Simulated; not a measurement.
# Hg2Cl8PdK2, a composed functional +U: a self-consistent calculation at fixed positions

Program: an electronic-structure code (development build), plane waves with its own PAW datasets. The cell is a known structure type with other elements put in, then strained and with its atoms displaced. It was generated, and needn't be a real material.

## Input

Lengths are in Å, energies in eV and positions fractional. Keys for the starting density, mixing and convergence are left out.

```yaml
crystal:
  lattice:
    - [5.710984, 3.313485, 0.059881]
    - [5.725455, -3.33778, 0.03289]
    - [3.278671, -0.043713, -8.931697]
  atoms:
    - { symbol: Hg, position: [0.10611, 0.145533, 0.574108] }
    - { symbol: Hg, position: [0.883099, 0.868155, 0.393789] }
    - { symbol: Cl, position: [0.930947, 0.915289, 0.68862] }
    - { symbol: Cl, position: [0.05222, 0.09018, 0.316609] }
    - { symbol: Cl, position: [0.884105, 0.380557, 0.87133] }
    - { symbol: Cl, position: [0.64701, 0.105145, 0.140116] }
    - { symbol: Cl, position: [0.128529, 0.620853, 0.137095] }
    - { symbol: Cl, position: [0.393656, 0.941786, 0.851345] }
    - { symbol: Pd, position: [0.997577, 0.995802, 0.018256] }
    - { symbol: K, position: [0.346388, 0.408312, 0.822145] }
    - { symbol: K, position: [0.609026, 0.611883, 0.177955] }
    - { symbol: Cl, position: [0.376204, 0.319814, 0.524424] }
    - { symbol: Cl, position: [0.655027, 0.64335, 0.523162] }
kpoints:
  mp_grid: { grid: [3, 3, 2], shift: [0.0, 0.5, 0.0] }
magnetization:
  spin_polarized: false
scf:
  occupations: { method: gaussian, width: 0.1556 }
  lower_state_search: "off"
hamiltonian:
  pseudopotentials: { kind: paw }
  xc: { exchange: { pbe: 0.69, rpbe: 0.31 }, correlation: pbe }
  hubbard:
    projectors: all-electron-ortho-atomic
    sites: [{ species: Pd, l: d, u_eff: 2.35 }]
basis:
  ecutwfc: 420
```

## Result

- Free energy: -46345.4312 eV per cell, -3565.0332 eV per atom (its zero depends on the PAW datasets)
- Energy extrapolated to zero smearing: -46345.4312 eV per cell
- Valence electrons: 132
- k-points at the start of the run: 10
- Spin: not polarised

Electrons near each atom are the smooth valence density's integral over a sphere (radii in Å: Hg 1.40, Cl 1.28, Pd 1.40, K 1.40). The spheres may overlap, only waves up to 11 Å⁻¹ are summed, and the values aren't ionic charges.

| Atom | Electrons |
|---|---|
| Hg 1 | 18.61 |
| Hg 2 | 18.71 |
| Cl 3 | 6.31 |
| Cl 4 | 6.44 |
| Cl 5 | 6.22 |
| Cl 6 | 6.38 |
| Cl 7 | 6.30 |
| Cl 8 | 6.19 |
| Pd 9 | 17.53 |
| K 10 | 7.84 |
| K 11 | 7.80 |
| Cl 12 | 6.20 |
| Cl 13 | 6.18 |

Eigenvalues of the Hubbard occupation matrices (for one spin):

- Pd 9 4d: 0.56 0.98 0.99 0.99 0.99

Long-wave Fourier components of the smooth valence density, as its integral over the cell times exp(-iG·r), in electrons:

| h k l | d, Å | Re | Im |
|---|---|---|---|
| 0 0 1 | 8.958 | -8.52 | -2.99 |
| 0 1 0 | 5.662 | 31.4 | -2.11 |
| 1 0 0 | 5.655 | 35.6 | 1.72 |
| 1 1 1 | 5.506 | 28.9 | -3.48 |
| 1 1 0 | 5.384 | 16.6 | 1.73 |
| 0 1 1 | 5.242 | 12.2 | -1.83 |
| 1 0 1 | 5.198 | 10.7 | -4.34 |
| 0 0 2 | 4.479 | 18.4 | -3.43 |
| 1 0 -1 | 4.453 | -22.9 | 3.99 |
| 0 1 -1 | 4.432 | -21.3 | 6.56 |
| 1 1 2 | 4.211 | -5.97 | -11.1 |
| 1 1 -1 | 4.051 | 1.26 | 8.37 |
| 0 1 2 | 3.877 | 6.61 | -4.30 |
| 1 0 2 | 3.844 | 9.76 | -0.76 |

This state isn't known to be the ground state.
